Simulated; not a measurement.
# Rh3NiLu2Si4, r2SCAN: a self-consistent calculation at fixed positions

Program: an electronic-structure code (development build), plane waves with its own PAW datasets. The cell is a crystal's, with a point defect. It was generated, and needn't be a real material.

## Input

Lengths are in Å, energies in eV and positions fractional. Keys for the starting density, mixing and convergence are left out.

```yaml
crystal:
  lattice:
    - [-2.019499, 1.922041, 4.836328]
    - [4.085077, 0.009573, 0.014795]
    - [0.019146, 8.076068, -0.149447]
  atoms:
    - { symbol: Rh, position: [0.504402, 0.266132, 0.630977] }
    - { symbol: Rh, position: [0.496163, 0.229084, 0.112657] }
    - { symbol: Ni, position: [0.496937, 0.763071, 0.87295] }
    - { symbol: Rh, position: [0.494705, 0.734881, 0.372856] }
    - { symbol: Lu, position: [0.005817, 0.980275, 0.007148] }
    - { symbol: Lu, position: [0.977087, 0.989404, 0.505196] }
    - { symbol: Si, position: [0.762651, 0.390419, 0.300279] }
    - { symbol: Si, position: [0.710591, 0.353685, 0.83497] }
    - { symbol: Si, position: [0.311237, 0.659267, 0.163732] }
    - { symbol: Si, position: [0.282077, 0.626493, 0.673435] }
kpoints:
  mp_grid: { grid: [4, 5, 3], shift: [0.0, 0.0, 0.5] }
magnetization:
  spin_polarized: false
scf:
  occupations: { method: fermi_dirac, width: 0.129 }
  lower_state_search: "off"
hamiltonian:
  pseudopotentials: { kind: paw }
  xc: r2scan
basis:
  ecutwfc: 500
```

## Result

- Free energy: -57143.3866 eV per cell, -5714.3387 eV per atom (its zero depends on the PAW datasets)
- Energy extrapolated to zero smearing: -57143.2292 eV per cell
- Valence electrons: 135
- k-points at the start of the run: 31
- Spin: not polarised

Electrons near each atom are the smooth valence density's integral over a sphere (radii in Å: Rh 1.40, Ni 1.38, Lu 1.40, Si 1.40). The spheres may overlap, only waves up to 11 Å⁻¹ are summed, and the values aren't ionic charges.

| Atom | Electrons |
|---|---|
| Rh 1 | 16.72 |
| Rh 2 | 16.98 |
| Ni 3 | 18.18 |
| Rh 4 | 16.74 |
| Lu 5 | 22.79 |
| Lu 6 | 22.74 |
| Si 7 | 3.72 |
| Si 8 | 4.15 |
| Si 9 | 4.33 |
| Si 10 | 3.99 |

Long-wave Fourier components of the smooth valence density, as its integral over the cell times exp(-iG·r), in electrons:

| h k l | d, Å | Re | Im |
|---|---|---|---|
| 0 0 1 | 7.559 | 3.08 | 1.85 |
| 1 0 1 | 4.975 | -3.19 | -7.03 |
| 1 0 0 | 4.878 | -18.3 | 1.67 |
| 0 0 2 | 3.780 | 34.5 | -0.88 |
| 0 1 0 | 3.778 | 34.0 | 6.36 |
| 1 -1 0 | 3.758 | 32.6 | 1.05 |
| 1 0 2 | 3.681 | 33.6 | -3.51 |
| 0 1 1 | 3.583 | 3.26 | 1.31 |
| 1 0 -1 | 3.566 | -2.63 | -0.19 |
| 1 -1 1 | 3.561 | -4.56 | -4.03 |
| 0 1 -1 | 3.207 | 4.08 | 2.29 |
| 1 -1 -1 | 3.198 | -2.19 | -3.26 |
| 0 1 2 | 2.878 | -6.73 | -0.89 |
| 1 -1 2 | 2.864 | -7.83 | -5.65 |

This state isn't known to be the ground state.
